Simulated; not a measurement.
# Si4Ir4Tb4, r2SCAN: a self-consistent calculation at fixed positions

Program: an electronic-structure code (development build), plane waves with its own PAW datasets. The cell is a known structure type with other elements put in, at an estimated volume. It was generated, and needn't be a real material.

## Input

Lengths are in Å, energies in eV and positions fractional. Keys for the starting density, mixing and convergence are left out.

```yaml
crystal:
  lattice:
    - [6.853297, 0.0, 0.0]
    - [0.0, 4.232584, 0.0]
    - [0.0, 0.0, 7.575383]
  atoms:
    - { symbol: Si, position: [0.255, 0.25, 0.3733] }
    - { symbol: Si, position: [0.245, 0.75, 0.8733] }
    - { symbol: Si, position: [0.755, 0.25, 0.1267] }
    - { symbol: Si, position: [0.745, 0.75, 0.6267] }
    - { symbol: Ir, position: [0.155, 0.25, 0.0709] }
    - { symbol: Ir, position: [0.345, 0.75, 0.5709] }
    - { symbol: Ir, position: [0.655, 0.25, 0.4291] }
    - { symbol: Ir, position: [0.845, 0.75, 0.9291] }
    - { symbol: Tb, position: [0.0099, 0.25, 0.6884] }
    - { symbol: Tb, position: [0.4901, 0.75, 0.1884] }
    - { symbol: Tb, position: [0.5099, 0.25, 0.8116] }
    - { symbol: Tb, position: [0.9901, 0.75, 0.3116] }
kpoints:
  mp_grid: { grid: [3, 4, 3], shift: [0.0, 0.5, 0.0] }
magnetization:
  spin_polarized: false
scf:
  occupations: { method: fermi_dirac }
  lower_state_search: standard
hamiltonian:
  pseudopotentials: { kind: paw }
  xc: r2scan
basis:
  ecutwfc: 500
```

## Result

- Free energy: -90166.8460 eV per cell, -7513.9038 eV per atom (its zero depends on the PAW datasets)
- Energy extrapolated to zero smearing: -90166.6598 eV per cell
- Valence electrons: 160
- k-points at the start of the run: 18 (the crystal's symmetry wasn't imposed)
- Spin: not polarised

Electrons near each atom are the smooth valence density's integral over a sphere (radii in Å: Si 1.40, Ir 1.40, Tb 1.40). The spheres may overlap, only waves up to 11 Å⁻¹ are summed, and the values aren't ionic charges.

| Atom | Electrons |
|---|---|
| Si 1 | 3.60 |
| Si 2 | 3.60 |
| Si 3 | 3.60 |
| Si 4 | 3.60 |
| Ir 5 | 16.03 |
| Ir 6 | 16.03 |
| Ir 7 | 16.03 |
| Ir 8 | 16.03 |
| Tb 9 | 16.92 |
| Tb 10 | 16.92 |
| Tb 11 | 16.92 |
| Tb 12 | 16.92 |

Long-wave Fourier components of the smooth valence density, as its integral over the cell times exp(-iG·r), in electrons:

| h k l | d, Å | Re | Im |
|---|---|---|---|
| 1 0 1 | 5.082 | 5.21 | 0.00 |
| 1 0 -1 | 5.082 | 5.21 | 0.00 |
| 0 0 2 | 3.788 | -8.60 | 0.00 |
| 0 1 1 | 3.695 | 23.9 | 0.00 |
| 0 1 -1 | 3.695 | -23.9 | 0.00 |
| 2 0 0 | 3.427 | 27.8 | 0.00 |
| 1 0 2 | 3.315 | -24.9 | 0.00 |
| 1 0 -2 | 3.315 | 24.9 | 0.00 |
| 1 1 1 | 3.252 | -27.3 | 0.00 |
| 1 1 -1 | 3.252 | -27.3 | 0.00 |
| 1 -1 1 | 3.252 | 27.3 | 0.00 |
| 1 -1 -1 | 3.252 | 27.3 | 0.00 |
| 2 0 1 | 3.122 | -11.0 | 0.00 |
| 2 0 -1 | 3.122 | 11.0 | 0.00 |

This state isn't known to be the ground state.
